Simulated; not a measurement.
# RbHgN3O6, PBE: a self-consistent calculation at fixed positions

Program: an electronic-structure code (development build), plane waves with its own PAW datasets. The cell is strained, with displaced atoms. It was generated, and needn't be a real material.

## Input

Lengths are in Å, energies in eV and positions fractional. Keys for the starting density, mixing and convergence are left out.

```yaml
crystal:
  lattice:
    - [5.62447, -0.04243, -0.065507]
    - [-0.04243, 5.458168, 0.003502]
    - [-0.065507, 0.003502, 5.603604]
  atoms:
    - { symbol: Rb, position: [0.002943, 0.015865, 0.999717] }
    - { symbol: Hg, position: [0.504926, 0.500433, 0.499548] }
    - { symbol: "N", position: [0.994365, 0.502392, 0.50843] }
    - { symbol: "N", position: [0.503191, 0.014335, 0.501276] }
    - { symbol: "N", position: [0.499573, 0.492284, 0.00027] }
    - { symbol: O, position: [0.998193, 0.24825, 0.506973] }
    - { symbol: O, position: [0.99193, 0.756512, 0.498999] }
    - { symbol: O, position: [0.495893, 0.992974, 0.242661] }
    - { symbol: O, position: [0.500076, 0.997637, 0.748044] }
    - { symbol: O, position: [0.228702, 0.503768, 0.996838] }
    - { symbol: O, position: [0.751136, 0.495615, 0.005846] }
kpoints:
  mp_grid: { grid: [3, 4, 3], shift: [0.0, 0.0, 0.5] }
magnetization:
  spin_polarized: false
scf:
  occupations: { method: fermi_dirac }
  lower_state_search: "off"
hamiltonian:
  pseudopotentials: { kind: paw }
  xc: pbe
basis:
  ecutwfc: 420
```

## Result

- Free energy: -21614.3172 eV per cell, -1964.9379 eV per atom (its zero depends on the PAW datasets)
- Energy extrapolated to zero smearing: -21614.0562 eV per cell
- Valence electrons: 80
- k-points at the start of the run: 19
- Spin: not polarised

Electrons near each atom are the smooth valence density's integral over a sphere (radii in Å: Rb 1.40, Hg 1.40, N 1.02, O 0.95). The spheres may overlap, only waves up to 11 Å⁻¹ are summed, and the values aren't ionic charges.

| Atom | Electrons |
|---|---|
| Rb 1 | 7.45 |
| Hg 2 | 18.46 |
| N 3 | 5.10 |
| N 4 | 4.99 |
| N 5 | 4.81 |
| O 6 | 5.56 |
| O 7 | 5.56 |
| O 8 | 5.48 |
| O 9 | 5.57 |
| O 10 | 5.41 |
| O 11 | 5.53 |

Long-wave Fourier components of the smooth valence density, as its integral over the cell times exp(-iG·r), in electrons:

| h k l | d, Å | Re | Im |
|---|---|---|---|
| 1 0 0 | 5.623 | -13.9 | 0.84 |
| 0 0 1 | 5.603 | -14.3 | 0.32 |
| 0 1 0 | 5.458 | -14.4 | -0.89 |
| 1 0 -1 | 4.016 | 7.48 | -1.57 |
| 1 -1 0 | 3.946 | 6.43 | -0.48 |
| 1 0 1 | 3.923 | 7.63 | -0.67 |
| 0 1 1 | 3.911 | 7.10 | -0.51 |
| 0 1 -1 | 3.907 | 6.32 | -0.39 |
| 1 1 0 | 3.887 | 6.47 | -0.96 |
| 1 -1 -1 | 3.253 | 0.08 | 1.23 |
| 1 1 -1 | 3.217 | 0.65 | -0.02 |
| 1 -1 1 | 3.201 | -0.87 | 0.71 |
| 1 1 1 | 3.171 | 0.07 | -0.54 |
| 2 0 0 | 2.811 | 32.4 | -1.09 |

This state isn't known to be the ground state.
